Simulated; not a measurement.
# NaCoZr2F11, PBE: a self-consistent calculation at fixed positions

Program: an electronic-structure code (development build), plane waves with its own PAW datasets. The cell is strained, with displaced atoms. It was generated, and needn't be a real material.

## Input

Lengths are in Å, energies in eV and positions fractional. Keys for the starting density, mixing and convergence are left out.

```yaml
crystal:
  lattice:
    - [4.516309, 3.365407, 0.051021]
    - [4.549439, -3.410092, -0.11108]
    - [3.474804, -0.184512, -6.838669]
  atoms:
    - { symbol: Na, position: [0.985736, 0.975257, 0.998858] }
    - { symbol: Co, position: [0.01913, 0.0105, 0.491252], spin: 3.0 }
    - { symbol: Zr, position: [0.533743, 0.489188, 0.7655] }
    - { symbol: Zr, position: [0.490253, 0.480568, 0.249921] }
    - { symbol: F, position: [0.51254, 0.487537, 0.500402] }
    - { symbol: F, position: [0.331752, 0.652992, 0.979468] }
    - { symbol: F, position: [0.665987, 0.282991, 0.011954] }
    - { symbol: F, position: [0.223321, 0.205823, 0.387655] }
    - { symbol: F, position: [0.76044, 0.741408, 0.636455] }
    - { symbol: F, position: [0.262229, 0.259815, 0.878189] }
    - { symbol: F, position: [0.749093, 0.709637, 0.112489] }
    - { symbol: F, position: [0.219709, 0.860548, 0.659122] }
    - { symbol: F, position: [0.233073, 0.764498, 0.295749] }
    - { symbol: F, position: [0.75502, 0.20206, 0.336318] }
    - { symbol: F, position: [0.809409, 0.260589, 0.669732] }
kpoints:
  mp_grid: { grid: [4, 4, 3], shift: [0.0, 0.0, 0.0] }
magnetization:
  spin_polarized: true
scf:
  occupations: { method: tetrahedron }
hamiltonian:
  pseudopotentials: { kind: paw }
  xc: pbe
basis:
  ecutwfc: 420
```

## Result

- Free energy: -23887.0146 eV per cell, -1592.4676 eV per atom (its zero depends on the PAW datasets)
- Valence electrons: 127
- k-points at the start of the run: 26
- Spin: collinear
- Total spin moment of the cell: about 3.0 μB

Electrons near each atom are the smooth valence density's integral over a sphere (radii in Å: Na 1.40, Co 1.39, Zr 1.40, F 0.96). The spheres may overlap, only waves up to 11 Å⁻¹ are summed, and the values aren't ionic charges. The spin moments are the program's own, from other spheres that don't overlap.

| Atom | Electrons | Spin moment, μB |
|---|---|---|
| Na 1 | 8.52 | 0.00 |
| Co 2 | 17.73 | 2.21 |
| Zr 3 | 10.71 | 0.01 |
| Zr 4 | 10.64 | 0.01 |
| F 5 | 6.82 | 0.00 |
| F 6 | 6.77 | 0.00 |
| F 7 | 6.77 | 0.00 |
| F 8 | 6.91 | 0.09 |
| F 9 | 6.77 | 0.02 |
| F 10 | 6.72 | 0.00 |
| F 11 | 6.75 | 0.00 |
| F 12 | 6.76 | 0.08 |
| F 13 | 6.78 | 0.02 |
| F 14 | 6.80 | 0.03 |
| F 15 | 6.81 | 0.02 |

Long-wave Fourier components of the smooth valence density, as its integral over the cell times exp(-iG·r), in electrons:

| h k l | d, Å | Re | Im |
|---|---|---|---|
| 0 0 1 | 6.810 | -11.5 | 0.00 |
| 1 0 0 | 5.217 | -2.30 | 0.41 |
| 0 1 0 | 5.148 | -0.75 | -4.14 |
| 0 1 1 | 4.972 | -11.9 | 3.05 |
| 1 0 1 | 4.785 | -13.2 | 2.83 |
| 1 1 1 | 4.483 | -6.03 | 7.07 |
| 1 1 0 | 4.027 | 53.0 | -5.21 |
| 1 0 -1 | 3.703 | -8.54 | 1.01 |
| 0 1 -1 | 3.578 | -11.4 | 4.37 |
| 1 1 2 | 3.514 | 4.62 | 5.34 |
| 0 0 2 | 3.405 | 12.3 | 1.53 |
| 0 1 2 | 3.404 | 41.8 | -0.79 |
| 1 -1 0 | 3.385 | 34.2 | -7.83 |
| 1 0 2 | 3.266 | 40.6 | -2.84 |

This state isn't known to be the ground state.
